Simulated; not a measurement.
# Bi2O2I2Cd6Nb2, PBE: a self-consistent calculation at fixed positions

Program: an electronic-structure code (development build), plane waves with its own PAW datasets. The cell is a stack of two films. It was generated, and needn't be a real material.

## Input

Lengths are in Å, energies in eV and positions fractional. Keys for the starting density, mixing and convergence are left out.

```yaml
crystal:
  lattice:
    - [4.088448, 0.006662, -0.089093]
    - [0.006662, 4.124887, 0.023956]
    - [-0.394556, 0.106092, 18.49767]
  atoms:
    - { symbol: Bi, position: [0.564294, 0.795766, 0.3015] }
    - { symbol: Bi, position: [0.046934, 0.301603, 0.178266] }
    - { symbol: O, position: [0.53846, 0.315244, 0.237182] }
    - { symbol: O, position: [0.048314, 0.797599, 0.238558] }
    - { symbol: I, position: [0.557183, 0.782929, 0.082853] }
    - { symbol: I, position: [0.050451, 0.310756, 0.39872] }
    - { symbol: Cd, position: [0.264834, 0.113573, 0.562839] }
    - { symbol: Cd, position: [0.270436, 0.124877, 0.808515] }
    - { symbol: Cd, position: [0.279888, 0.613385, 0.687866] }
    - { symbol: Cd, position: [0.265751, 0.618404, 0.925743] }
    - { symbol: Cd, position: [0.762237, 0.6189, 0.564339] }
    - { symbol: Cd, position: [0.753616, 0.609951, 0.81324] }
    - { symbol: Nb, position: [0.752113, 0.119532, 0.686161] }
    - { symbol: Nb, position: [0.763946, 0.110117, 0.930711] }
kpoints:
  mp_grid: { grid: [5, 5, 1], shift: [0.5, 0.5, 0.0] }
magnetization:
  spin_polarized: false
scf:
  occupations: { method: fermi_dirac }
  lower_state_search: "off"
hamiltonian:
  pseudopotentials: { kind: paw }
  xc: pbe
basis:
  ecutwfc: 420
```

## Result

- Free energy: -99581.4054 eV per cell, -7112.9575 eV per atom (its zero depends on the PAW datasets)
- Energy extrapolated to zero smearing: -99581.2699 eV per cell
- Valence electrons: 222
- k-points at the start of the run: 13
- Spin: not polarised

Electrons near each atom are the smooth valence density's integral over a sphere (radii in Å: Bi 1.40, O 0.95, I 1.40, Cd 1.40, Nb 1.40). The spheres may overlap, only waves up to 11 Å⁻¹ are summed, and the values aren't ionic charges.

| Atom | Electrons |
|---|---|
| Bi 1 | 12.62 |
| Bi 2 | 12.67 |
| O 3 | 5.63 |
| O 4 | 5.62 |
| I 5 | 15.10 |
| I 6 | 15.10 |
| Cd 7 | 18.79 |
| Cd 8 | 18.93 |
| Cd 9 | 18.96 |
| Cd 10 | 18.94 |
| Cd 11 | 18.79 |
| Cd 12 | 18.93 |
| Nb 13 | 11.19 |
| Nb 14 | 11.10 |

Long-wave Fourier components of the smooth valence density, as its integral over the cell times exp(-iG·r), in electrons:

| h k l | d, Å | Re | Im |
|---|---|---|---|
| 0 0 1 | 18.484 | -1.24 | 39.0 |
| 0 0 2 | 9.242 | -22.0 | -1.24 |
| 0 0 3 | 6.161 | -12.5 | 28.0 |
| 0 0 4 | 4.621 | -13.4 | -15.5 |
| 0 1 0 | 4.125 | -14.0 | 9.61 |
| 1 0 0 | 4.086 | -5.09 | -12.3 |
| 0 1 1 | 4.036 | -5.30 | 9.09 |
| 1 0 -1 | 4.026 | -22.7 | 6.88 |
| 0 1 -1 | 4.016 | 5.86 | 21.1 |
| 1 0 1 | 3.954 | -2.24 | -4.56 |
| 1 0 -2 | 3.798 | -1.90 | -7.08 |
| 0 1 2 | 3.783 | 9.59 | -2.13 |
| 0 1 -2 | 3.750 | -5.26 | 5.57 |
| 0 0 5 | 3.697 | 7.39 | 17.8 |

This state isn't known to be the ground state.
